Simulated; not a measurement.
# Ta4Ni2, a composed functional: a self-consistent calculation at fixed positions

Program: an electronic-structure code (development build), plane waves with its own PAW datasets. The cell matches entry 1522296 of the Crystallography Open Database, at 1.001 times its volume per atom.

## Input

Lengths are in Å, energies in eV and positions fractional. Keys for the starting density, mixing and convergence are left out.

```yaml
crystal:
  lattice:
    - [-3.10867846, 3.10867846, 2.43653177]
    - [3.10867846, -3.10867846, 2.43653177]
    - [3.10867846, 3.10867846, -2.43653177]
  atoms:
    - { symbol: Ta, position: [0.658, 0.158, 0.816] }
    - { symbol: Ta, position: [0.158, 0.342, 0.5] }
    - { symbol: Ta, position: [0.342, 0.842, 0.184] }
    - { symbol: Ta, position: [0.842, 0.658, 0.5] }
    - { symbol: Ni, position: [0.25, 0.25, 0.0] }
    - { symbol: Ni, position: [0.75, 0.75, 0.0] }
kpoints:
  mp_grid: { grid: [5, 5, 4], shift: [0.5, 0.5, 0.5] }
magnetization:
  spin_polarized: false
scf:
  occupations: { method: gaussian, width: 0.0195 }
  lower_state_search: "off"
hamiltonian:
  pseudopotentials: { kind: paw }
  xc: { exchange: slater, correlation: pbe }
basis:
  ecutwfc: 420
```

## Result

- Free energy: -49879.2127 eV per cell, -8313.2021 eV per atom (its zero depends on the PAW datasets)
- Energy extrapolated to zero smearing: -49879.2125 eV per cell
- Valence electrons: 88
- k-points at the start of the run: 30
- Spin: not polarised

Electrons near each atom are the smooth valence density's integral over a sphere (radii in Å: Ta 1.40, Ni 1.38). The spheres may overlap, only waves up to 11 Å⁻¹ are summed, and the values aren't ionic charges.

| Atom | Electrons |
|---|---|
| Ta 1 | 11.26 |
| Ta 2 | 11.26 |
| Ta 3 | 11.26 |
| Ta 4 | 11.26 |
| Ni 5 | 18.25 |
| Ni 6 | 18.25 |

Long-wave Fourier components of the smooth valence density, as its integral over the cell times exp(-iG·r), in electrons:

| h k l | d, Å | Re | Im |
|---|---|---|---|
| 0 0 1 | 4.396 | 20.2 | 0.00 |
| 1 -1 0 | 4.396 | 20.2 | 0.00 |
| 1 -1 1 | 3.109 | 16.6 | 0.00 |
| 1 -1 -1 | 3.109 | 16.6 | 0.00 |
| 1 1 -1 | 2.437 | -4.68 | 0.00 |
| 0 1 1 | 2.415 | 14.7 | 0.00 |
| 0 1 -2 | 2.415 | -14.7 | 0.00 |
| 1 0 1 | 2.415 | -14.7 | 0.00 |
| 1 0 -2 | 2.415 | 14.7 | 0.00 |
| 1 -2 0 | 2.415 | -14.7 | 0.00 |
| 1 -2 1 | 2.415 | 14.7 | 0.00 |
| 2 -1 0 | 2.415 | 14.7 | 0.00 |
| 2 -1 -1 | 2.415 | -14.7 | 0.00 |
| 0 0 2 | 2.198 | 25.0 | 0.00 |

This state isn't known to be the ground state.
